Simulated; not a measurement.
# V4Hf2, a composed functional +U: a self-consistent calculation at fixed positions

Program: an electronic-structure code (development build), plane waves with its own PAW datasets. The cell is a known structure type with other elements put in, at an estimated volume. It was generated, and needn't be a real material.

## Input

Lengths are in Å, energies in eV and positions fractional. Keys for the starting density, mixing and convergence are left out.

```yaml
crystal:
  lattice:
    - [0.0, 3.693688, 3.693688]
    - [3.693688, 0.0, 3.693688]
    - [3.693688, 3.693688, 0.0]
  atoms:
    - { symbol: V, position: [0.625, 0.625, 0.625] }
    - { symbol: V, position: [0.125, 0.625, 0.625] }
    - { symbol: V, position: [0.625, 0.625, 0.125] }
    - { symbol: V, position: [0.625, 0.125, 0.625] }
    - { symbol: Hf, position: [0.0, 0.0, 0.0] }
    - { symbol: Hf, position: [0.25, 0.25, 0.25] }
kpoints:
  mp_grid: { grid: [4, 4, 4], shift: [0.0, 0.0, 0.0] }
magnetization:
  spin_polarized: false
scf:
  occupations: { method: fermi_dirac }
  lower_state_search: "off"
hamiltonian:
  pseudopotentials: { kind: paw }
  xc: { exchange: r2scan, correlation: pbesol }
  hubbard:
    projectors: all-electron-ortho-atomic
    sites: [{ species: Hf, l: d, u_eff: 2.09 }]
basis:
  ecutwfc: 500
```

## Result

- Free energy: -43167.4660 eV per cell, -7194.5777 eV per atom (its zero depends on the PAW datasets)
- Energy extrapolated to zero smearing: -43167.2245 eV per cell
- Valence electrons: 104
- k-points at the start of the run: 8
- Spin: not polarised

Electrons near each atom are the smooth valence density's integral over a sphere (radii in Å: V 1.40, Hf 1.40). The spheres may overlap, only waves up to 11 Å⁻¹ are summed, and the values aren't ionic charges.

| Atom | Electrons |
|---|---|
| V 1 | 12.39 |
| V 2 | 12.39 |
| V 3 | 12.39 |
| V 4 | 12.39 |
| Hf 5 | 23.91 |
| Hf 6 | 23.91 |

Eigenvalues of the Hubbard occupation matrices (for one spin):

- Hf 5 5d: 0.29 0.29 0.29 0.32 0.32
- Hf 6 5d: 0.29 0.29 0.29 0.32 0.32

Long-wave Fourier components of the smooth valence density, as its integral over the cell times exp(-iG·r), in electrons:

| h k l | d, Å | Re | Im |
|---|---|---|---|
| 0 0 1 | 4.265 | 6.36 | -6.36 |
| 0 1 0 | 4.265 | 6.36 | -6.36 |
| 1 0 0 | 4.265 | 6.36 | -6.36 |
| 1 1 1 | 4.265 | 6.36 | 6.36 |
| 0 1 -1 | 2.612 | 31.4 | 0.00 |
| 1 0 -1 | 2.612 | 31.4 | 0.00 |
| 1 1 2 | 2.612 | 31.4 | 0.00 |
| 1 2 1 | 2.612 | 31.4 | 0.00 |
| 1 -1 0 | 2.612 | 31.4 | 0.00 |
| 2 1 1 | 2.612 | 31.4 | 0.00 |
| 0 1 2 | 2.227 | 22.6 | 22.6 |
| 0 2 1 | 2.227 | 22.6 | 22.6 |
| 1 0 2 | 2.227 | 22.6 | 22.6 |
| 1 1 -1 | 2.227 | 22.6 | -22.6 |

This state isn't known to be the ground state.
